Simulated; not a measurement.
# K2Cu2Ho2Se5, PBE: a self-consistent calculation at fixed positions

Program: an electronic-structure code (development build), plane waves with its own PAW datasets. The cell is a crystal's, with a point defect. It was generated, and needn't be a real material.

## Input

Lengths are in Å, energies in eV and positions fractional. Keys for the starting density, mixing and convergence are left out.

```yaml
crystal:
  lattice:
    - [3.868, -0.023094, 0.023614]
    - [1.977526, -7.27202, 0.107984]
    - [-0.062044, 0.134075, -10.49341]
  atoms:
    - { symbol: K, position: [0.692851, 0.519227, 0.746455] }
    - { symbol: K, position: [0.264732, 0.484707, 0.250527] }
    - { symbol: Cu, position: [0.432812, 0.078699, 0.744067] }
    - { symbol: Cu, position: [0.55138, 0.91649, 0.252198] }
    - { symbol: Ho, position: [0.986398, 0.005456, 0.007868] }
    - { symbol: Ho, position: [0.993307, 0.998366, 0.50021] }
    - { symbol: Se, position: [0.076127, 0.883395, 0.751624] }
    - { symbol: Se, position: [0.925299, 0.137459, 0.248834] }
    - { symbol: Se, position: [0.401472, 0.217786, 0.95056] }
    - { symbol: Se, position: [0.615245, 0.758932, 0.042251] }
    - { symbol: Se, position: [0.37115, 0.248536, 0.549193] }
kpoints:
  mp_grid: { grid: [5, 3, 2], shift: [0.0, 0.5, 0.5] }
magnetization:
  spin_polarized: false
scf:
  occupations: { method: fermi_dirac }
  lower_state_search: "off"
hamiltonian:
  pseudopotentials: { kind: paw }
  xc: pbe
basis:
  ecutwfc: 420
```

## Result

- Free energy: -66315.4686 eV per cell, -6028.6790 eV per atom (its zero depends on the PAW datasets)
- Energy extrapolated to zero smearing: -66314.7989 eV per cell
- Valence electrons: 178
- k-points at the start of the run: 15
- Spin: not polarised

Electrons near each atom are the smooth valence density's integral over a sphere (radii in Å: K 1.40, Cu 1.40, Ho 1.40, Se 1.40). The spheres may overlap, only waves up to 11 Å⁻¹ are summed, and the values aren't ionic charges.

| Atom | Electrons |
|---|---|
| K 1 | 7.85 |
| K 2 | 7.86 |
| Cu 3 | 18.77 |
| Cu 4 | 18.43 |
| Ho 5 | 19.28 |
| Ho 6 | 19.04 |
| Se 7 | 15.22 |
| Se 8 | 15.16 |
| Se 9 | 15.25 |
| Se 10 | 15.11 |
| Se 11 | 15.16 |

Long-wave Fourier components of the smooth valence density, as its integral over the cell times exp(-iG·r), in electrons:

| h k l | d, Å | Re | Im |
|---|---|---|---|
| 0 0 1 | 10.490 | 14.1 | 4.43 |
| 0 1 0 | 7.258 | 78.8 | -15.9 |
| 0 1 -1 | 6.043 | -4.45 | 12.3 |
| 0 1 1 | 5.898 | 10.3 | 15.1 |
| 0 0 2 | 5.245 | -6.41 | -9.94 |
| 0 1 -2 | 4.304 | -3.93 | -8.92 |
| 0 1 2 | 4.200 | 6.77 | -10.7 |
| 1 1 0 | 3.748 | -2.42 | 6.20 |
| 1 0 0 | 3.726 | -7.14 | -7.87 |
| 0 2 0 | 3.629 | 22.1 | -4.10 |
| 1 1 -1 | 3.550 | 0.52 | -6.01 |
| 1 0 -1 | 3.517 | -27.3 | 14.8 |
| 1 1 1 | 3.510 | -14.9 | -10.3 |
| 1 0 1 | 3.506 | 8.90 | 5.21 |

This state isn't known to be the ground state.
